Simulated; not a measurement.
# SeGa2Si2, r2SCAN: a self-consistent calculation at fixed positions

Program: an electronic-structure code (development build), plane waves with its own PAW datasets. The cell is a known structure type with other elements put in, at an estimated volume. It was generated, and needn't be a real material.

## Input

Lengths are in Å, energies in eV and positions fractional. Keys for the starting density, mixing and convergence are left out.

```yaml
crystal:
  lattice:
    - [0.0, 3.754781, 0.0]
    - [3.754781, 0.0, 0.0]
    - [1.877391, 1.877391, -5.89272]
  atoms:
    - { symbol: Se, position: [0.0, 0.0, 0.0] }
    - { symbol: Ga, position: [0.353, 0.353, 0.294] }
    - { symbol: Ga, position: [0.647, 0.647, 0.706] }
    - { symbol: Si, position: [0.5, 0.0, 0.0] }
    - { symbol: Si, position: [0.0, 0.5, 0.0] }
kpoints:
  mp_grid: { grid: [5, 5, 3], shift: [0.0, 0.0, 0.0] }
magnetization:
  spin_polarized: false
scf:
  occupations: { method: fermi_dirac }
  lower_state_search: "off"
hamiltonian:
  pseudopotentials: { kind: paw }
  xc: r2scan
basis:
  ecutwfc: 500
```

## Result

- Free energy: -14321.7869 eV per cell, -2864.3574 eV per atom (its zero depends on the PAW datasets)
- Energy extrapolated to zero smearing: -14321.7285 eV per cell
- Valence electrons: 50
- k-points at the start of the run: 24
- Spin: not polarised

Electrons near each atom are the smooth valence density's integral over a sphere (radii in Å: Se 1.40, Ga 1.40, Si 1.40). The spheres may overlap, only waves up to 11 Å⁻¹ are summed, and the values aren't ionic charges.

| Atom | Electrons |
|---|---|
| Se 1 | 17.10 |
| Ga 2 | 12.08 |
| Ga 3 | 12.08 |
| Si 4 | 5.47 |
| Si 5 | 5.47 |

Long-wave Fourier components of the smooth valence density, as its integral over the cell times exp(-iG·r), in electrons:

| h k l | d, Å | Re | Im |
|---|---|---|---|
| 0 0 1 | 5.893 | 13.7 | 0.00 |
| 0 1 0 | 3.578 | 0.04 | 0.00 |
| 0 1 1 | 3.578 | 0.04 | 0.00 |
| 1 0 0 | 3.578 | 0.04 | 0.00 |
| 1 0 1 | 3.578 | 0.04 | 0.00 |
| 0 0 2 | 2.946 | -2.32 | 0.00 |
| 0 1 2 | 2.714 | 26.1 | 0.00 |
| 0 1 -1 | 2.714 | 26.1 | 0.00 |
| 1 0 2 | 2.714 | 26.1 | 0.00 |
| 1 0 -1 | 2.714 | 26.1 | 0.00 |
| 1 1 1 | 2.655 | 25.4 | 0.00 |
| 1 -1 0 | 2.655 | 25.4 | 0.00 |
| 1 1 0 | 2.421 | 4.09 | 0.00 |
| 1 1 2 | 2.421 | 4.10 | 0.00 |

This state isn't known to be the ground state.
